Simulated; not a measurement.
# Mg4Sb4Ba2, PBE: a self-consistent calculation at fixed positions

Program: an electronic-structure code (development build), plane waves with its own PAW datasets. The cell is strained, with displaced atoms. It was generated, and needn't be a real material.

## Input

Lengths are in Å, energies in eV and positions fractional. Keys for the starting density, mixing and convergence are left out.

```yaml
crystal:
  lattice:
    - [7.122533, 4.197205, -0.07244]
    - [-2.319121, 4.101844, -0.087868]
    - [0.013099, -0.16473, 8.135848]
  atoms:
    - { symbol: Mg, position: [0.181776, 0.475663, 0.605491] }
    - { symbol: Mg, position: [0.668034, 0.949318, 0.64483] }
    - { symbol: Mg, position: [0.349711, 0.996137, 0.389299] }
    - { symbol: Mg, position: [0.844957, 0.531018, 0.376473] }
    - { symbol: Sb, position: [0.181381, 0.513941, 0.249826] }
    - { symbol: Sb, position: [0.658116, 0.026965, 0.265101] }
    - { symbol: Sb, position: [0.347271, 0.996856, 0.723278] }
    - { symbol: Sb, position: [0.846172, 0.450266, 0.772106] }
    - { symbol: Ba, position: [0.018659, 0.010531, 0.989162] }
    - { symbol: Ba, position: [0.513144, 0.510095, 0.020624] }
kpoints:
  mp_grid: { grid: [2, 4, 3], shift: [0.0, 0.0, 0.0] }
magnetization:
  spin_polarized: false
scf:
  occupations: { method: fermi_dirac }
  lower_state_search: "off"
hamiltonian:
  pseudopotentials: { kind: paw }
  xc: pbe
basis:
  ecutwfc: 420
```

## Result

- Free energy: -45539.1803 eV per cell, -4553.9180 eV per atom (its zero depends on the PAW datasets)
- Energy extrapolated to zero smearing: -45539.1787 eV per cell
- Valence electrons: 120
- k-points at the start of the run: 14
- Spin: not polarised

Electrons near each atom are the smooth valence density's integral over a sphere (radii in Å: Mg 1.40, Sb 1.40, Ba 1.40). The spheres may overlap, only waves up to 11 Å⁻¹ are summed, and the values aren't ionic charges.

| Atom | Electrons |
|---|---|
| Mg 1 | 8.85 |
| Mg 2 | 8.86 |
| Mg 3 | 8.96 |
| Mg 4 | 8.78 |
| Sb 5 | 13.25 |
| Sb 6 | 13.25 |
| Sb 7 | 13.30 |
| Sb 8 | 13.23 |
| Ba 9 | 7.40 |
| Ba 10 | 7.39 |

Long-wave Fourier components of the smooth valence density, as its integral over the cell times exp(-iG·r), in electrons:

| h k l | d, Å | Re | Im |
|---|---|---|---|
| 1 0 0 | 8.265 | -2.84 | -1.42 |
| 0 0 1 | 8.131 | -12.0 | -0.19 |
| 1 0 -1 | 5.846 | 4.72 | 2.20 |
| 1 0 1 | 5.748 | 1.67 | 5.50 |
| 0 1 0 | 4.709 | 0.32 | -1.28 |
| 0 1 -1 | 4.141 | -5.73 | -5.39 |
| 2 0 0 | 4.133 | -23.8 | 2.23 |
| 1 1 0 | 4.122 | -27.6 | -1.12 |
| 0 0 2 | 4.065 | -31.3 | 1.17 |
| 1 -1 0 | 4.061 | -29.4 | 3.48 |
| 0 1 1 | 4.011 | -0.99 | 1.03 |
| 1 1 -1 | 3.739 | 2.21 | -0.07 |
| 2 0 -1 | 3.709 | 38.5 | -4.20 |
| 1 0 -2 | 3.673 | 9.44 | -8.61 |

This state isn't known to be the ground state.
